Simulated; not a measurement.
# Ba4Sb4Zn2, r2SCAN: a self-consistent calculation at fixed positions

Program: an electronic-structure code (development build), plane waves with its own PAW datasets. The cell is strained, with displaced atoms. It was generated, and needn't be a real material.

## Input

Lengths are in Å, energies in eV and positions fractional. Keys for the starting density, mixing and convergence are left out.

```yaml
crystal:
  lattice:
    - [0.188545, 0.092572, 6.641982]
    - [6.834724, -3.305233, 3.464599]
    - [6.856656, 3.718849, -3.081722]
  atoms:
    - { symbol: Ba, position: [0.301889, 0.081555, 0.664564] }
    - { symbol: Ba, position: [0.718882, 0.922569, 0.344347] }
    - { symbol: Ba, position: [0.197189, 0.654069, 0.043476] }
    - { symbol: Ba, position: [0.79054, 0.329719, 0.946406] }
    - { symbol: Sb, position: [0.311093, 0.811427, 0.408916] }
    - { symbol: Sb, position: [0.67987, 0.195796, 0.586308] }
    - { symbol: Sb, position: [0.217187, 0.398552, 0.828049] }
    - { symbol: Sb, position: [0.791006, 0.602665, 0.162988] }
    - { symbol: Zn, position: [0.263955, 0.493038, 0.501354] }
    - { symbol: Zn, position: [0.766128, 0.497937, 0.487047] }
kpoints:
  mp_grid: { grid: [4, 3, 3], shift: [0.0, 0.5, 0.5] }
magnetization:
  spin_polarized: false
scf:
  occupations: { method: fermi_dirac }
  lower_state_search: "off"
hamiltonian:
  pseudopotentials: { kind: paw }
  xc: r2scan
basis:
  ecutwfc: 500
```

## Result

- Free energy: -56515.0126 eV per cell, -5651.5013 eV per atom (its zero depends on the PAW datasets)
- Energy extrapolated to zero smearing: -56515.0053 eV per cell
- Valence electrons: 124
- k-points at the start of the run: 19
- Spin: not polarised

Electrons near each atom are the smooth valence density's integral over a sphere (radii in Å: Ba 1.40, Sb 1.40, Zn 1.40). The spheres may overlap, only waves up to 11 Å⁻¹ are summed, and the values aren't ionic charges.

| Atom | Electrons |
|---|---|
| Ba 1 | 7.43 |
| Ba 2 | 7.41 |
| Ba 3 | 7.39 |
| Ba 4 | 7.38 |
| Sb 5 | 13.29 |
| Sb 6 | 13.36 |
| Sb 7 | 13.31 |
| Sb 8 | 13.29 |
| Zn 9 | 11.46 |
| Zn 10 | 11.34 |

Long-wave Fourier components of the smooth valence density, as its integral over the cell times exp(-iG·r), in electrons:

| h k l | d, Å | Re | Im |
|---|---|---|---|
| 0 1 1 | 6.829 | 25.8 | 1.18 |
| 0 0 1 | 6.460 | -24.9 | -0.08 |
| 0 1 0 | 6.157 | -28.1 | -1.30 |
| 1 1 0 | 6.100 | -2.29 | 2.38 |
| 1 0 -1 | 5.841 | -0.30 | 1.90 |
| 1 0 0 | 4.910 | -3.57 | -0.10 |
| 1 1 -1 | 4.789 | 2.02 | 0.12 |
| 1 1 1 | 4.149 | -23.8 | -0.41 |
| 0 1 2 | 3.939 | -21.2 | -0.36 |
| 1 2 0 | 3.922 | 22.7 | -1.60 |
| 1 0 -2 | 3.921 | -22.7 | 1.15 |
| 1 2 1 | 3.854 | -1.12 | -2.45 |
| 1 -1 -1 | 3.841 | 20.4 | 0.14 |
| 0 2 1 | 3.735 | -14.8 | -3.77 |

This state isn't known to be the ground state.
